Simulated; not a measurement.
# GeLa2Cd2Te6, PBE: a self-consistent calculation at fixed positions

Program: an electronic-structure code (development build), plane waves with its own PAW datasets. The cell is a crystal's, with a point defect. It was generated, and needn't be a real material.

## Input

Lengths are in Å, energies in eV and positions fractional. Keys for the starting density, mixing and convergence are left out.

```yaml
crystal:
  lattice:
    - [4.380739, -0.007527, -0.026058]
    - [2.203919, -8.049478, 0.04673]
    - [0.068347, 0.087073, -11.5496]
  atoms:
    - { symbol: Ge, position: [0.722724, 0.507647, 0.766892] }
    - { symbol: La, position: [0.006092, 0.988298, 0.507569] }
    - { symbol: La, position: [0.945927, 0.019392, 0.017217] }
    - { symbol: Cd, position: [0.456431, 0.076098, 0.753843] }
    - { symbol: Cd, position: [0.513156, 0.927122, 0.246402] }
    - { symbol: Te, position: [0.09372, 0.848839, 0.778196] }
    - { symbol: Te, position: [0.977109, 0.124568, 0.260796] }
    - { symbol: Te, position: [0.324916, 0.261768, 0.538698] }
    - { symbol: Te, position: [0.637584, 0.755838, 0.043712] }
    - { symbol: Te, position: [0.654938, 0.743141, 0.43827] }
    - { symbol: Te, position: [0.384175, 0.270622, 0.94464] }
kpoints:
  mp_grid: { grid: [4, 3, 2], shift: [0.5, 0.5, 0.0] }
magnetization:
  spin_polarized: false
scf:
  occupations: { method: fermi_dirac }
  lower_state_search: "off"
hamiltonian:
  pseudopotentials: { kind: paw }
  xc: pbe
basis:
  ecutwfc: 420
```

## Result

- Free energy: -75189.1085 eV per cell, -6835.3735 eV per atom (its zero depends on the PAW datasets)
- Energy extrapolated to zero smearing: -75189.0779 eV per cell
- Valence electrons: 172
- k-points at the start of the run: 12
- Spin: not polarised

Electrons near each atom are the smooth valence density's integral over a sphere (radii in Å: Ge 1.40, La 1.40, Cd 1.40, Te 1.40). The spheres may overlap, only waves up to 11 Å⁻¹ are summed, and the values aren't ionic charges.

| Atom | Electrons |
|---|---|
| Ge 1 | 12.15 |
| La 2 | 8.28 |
| La 3 | 8.38 |
| Cd 4 | 18.78 |
| Cd 5 | 18.98 |
| Te 6 | 14.16 |
| Te 7 | 14.33 |
| Te 8 | 14.10 |
| Te 9 | 14.21 |
| Te 10 | 14.22 |
| Te 11 | 14.17 |

Long-wave Fourier components of the smooth valence density, as its integral over the cell times exp(-iG·r), in electrons:

| h k l | d, Å | Re | Im |
|---|---|---|---|
| 0 0 1 | 11.548 | 4.01 | 11.4 |
| 0 1 0 | 8.045 | 54.7 | 1.68 |
| 0 1 -1 | 6.648 | -11.3 | 17.9 |
| 0 1 1 | 6.555 | 12.3 | -13.6 |
| 0 0 2 | 5.774 | -13.7 | 11.5 |
| 0 1 -2 | 4.725 | -20.6 | -0.21 |
| 0 1 2 | 4.658 | -24.6 | -4.13 |
| 1 1 0 | 4.230 | -32.0 | -13.5 |
| 1 0 0 | 4.223 | -28.2 | 5.26 |
| 0 2 0 | 4.022 | -8.39 | 2.02 |
| 1 0 1 | 3.986 | 9.73 | 1.03 |
| 1 1 1 | 3.982 | -14.3 | 6.67 |
| 1 1 -1 | 3.963 | 22.1 | 0.88 |
| 1 0 -1 | 3.946 | -18.7 | 7.73 |

This state isn't known to be the ground state.
